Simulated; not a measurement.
# SrAs4Rh6, a composed functional: a self-consistent calculation at fixed positions

Program: an electronic-structure code (development build), plane waves with its own PAW datasets. The cell matches entry 1522256 of the Crystallography Open Database, at 0.989 times its volume per atom.

## Input

Lengths are in Å, energies in eV and positions fractional. Keys for the starting density, mixing and convergence are left out.

```yaml
crystal:
  lattice:
    - [7.188496, 0.0, 0.0]
    - [-3.594248, 6.225423, 0.0]
    - [0.0, 0.0, 3.809485]
  atoms:
    - { symbol: Sr, position: [0.0, 0.0, 0.0] }
    - { symbol: As, position: [0.8095, 0.1905, 0.5] }
    - { symbol: As, position: [0.381, 0.1905, 0.5] }
    - { symbol: As, position: [0.8095, 0.619, 0.5] }
    - { symbol: Rh, position: [0.5347, 0.4653, 0.0] }
    - { symbol: Rh, position: [0.9306, 0.4653, 0.0] }
    - { symbol: Rh, position: [0.5347, 0.0694, 0.0] }
    - { symbol: As, position: [0.3333, 0.6667, 0.0] }
    - { symbol: Rh, position: [0.2022, 0.7978, 0.5] }
    - { symbol: Rh, position: [0.5956, 0.7978, 0.5] }
    - { symbol: Rh, position: [0.2022, 0.4044, 0.5] }
kpoints:
  mp_grid: { grid: [3, 3, 5], shift: [0.0, 0.0, 0.0] }
magnetization:
  spin_polarized: false
scf:
  occupations: { method: fermi_dirac }
  lower_state_search: "off"
hamiltonian:
  pseudopotentials: { kind: paw }
  xc: { exchange: { rpbe: 0.35, pbe: 0.65 }, correlation: lda }
basis:
  ecutwfc: 420
```

## Result

- Free energy: -61908.6660 eV per cell, -5628.0605 eV per atom (its zero depends on the PAW datasets)
- Energy extrapolated to zero smearing: -61908.5766 eV per cell
- Valence electrons: 172
- k-points at the start of the run: 12
- Spin: not polarised

Electrons near each atom are the smooth valence density's integral over a sphere (radii in Å: Sr 1.40, As 1.40, Rh 1.40). The spheres may overlap, only waves up to 11 Å⁻¹ are summed, and the values aren't ionic charges.

| Atom | Electrons |
|---|---|
| Sr 1 | 8.25 |
| As 2 | 14.49 |
| As 3 | 14.49 |
| As 4 | 14.49 |
| Rh 5 | 16.48 |
| Rh 6 | 16.48 |
| Rh 7 | 16.48 |
| As 8 | 14.72 |
| Rh 9 | 16.56 |
| Rh 10 | 16.56 |
| Rh 11 | 16.56 |

Long-wave Fourier components of the smooth valence density, as its integral over the cell times exp(-iG·r), in electrons:

| h k l | d, Å | Re | Im |
|---|---|---|---|
| 0 1 0 | 6.225 | -18.1 | 3.17 |
| 1 0 0 | 6.225 | -18.1 | -3.17 |
| 1 -1 0 | 6.225 | -18.1 | 3.17 |
| 0 0 1 | 3.809 | -17.1 | 0.00 |
| 1 1 0 | 3.594 | -6.37 | 0.00 |
| 1 -2 0 | 3.594 | -6.37 | 0.01 |
| 2 -1 0 | 3.594 | -6.37 | 0.01 |
| 0 1 1 | 3.249 | -9.56 | -3.60 |
| 0 1 -1 | 3.249 | -9.56 | -3.60 |
| 1 0 1 | 3.249 | -9.56 | 3.60 |
| 1 0 -1 | 3.249 | -9.56 | 3.60 |
| 1 -1 1 | 3.249 | -9.56 | -3.60 |
| 1 -1 -1 | 3.249 | -9.56 | -3.60 |
| 0 2 0 | 3.113 | -1.73 | -9.32 |

This state isn't known to be the ground state.
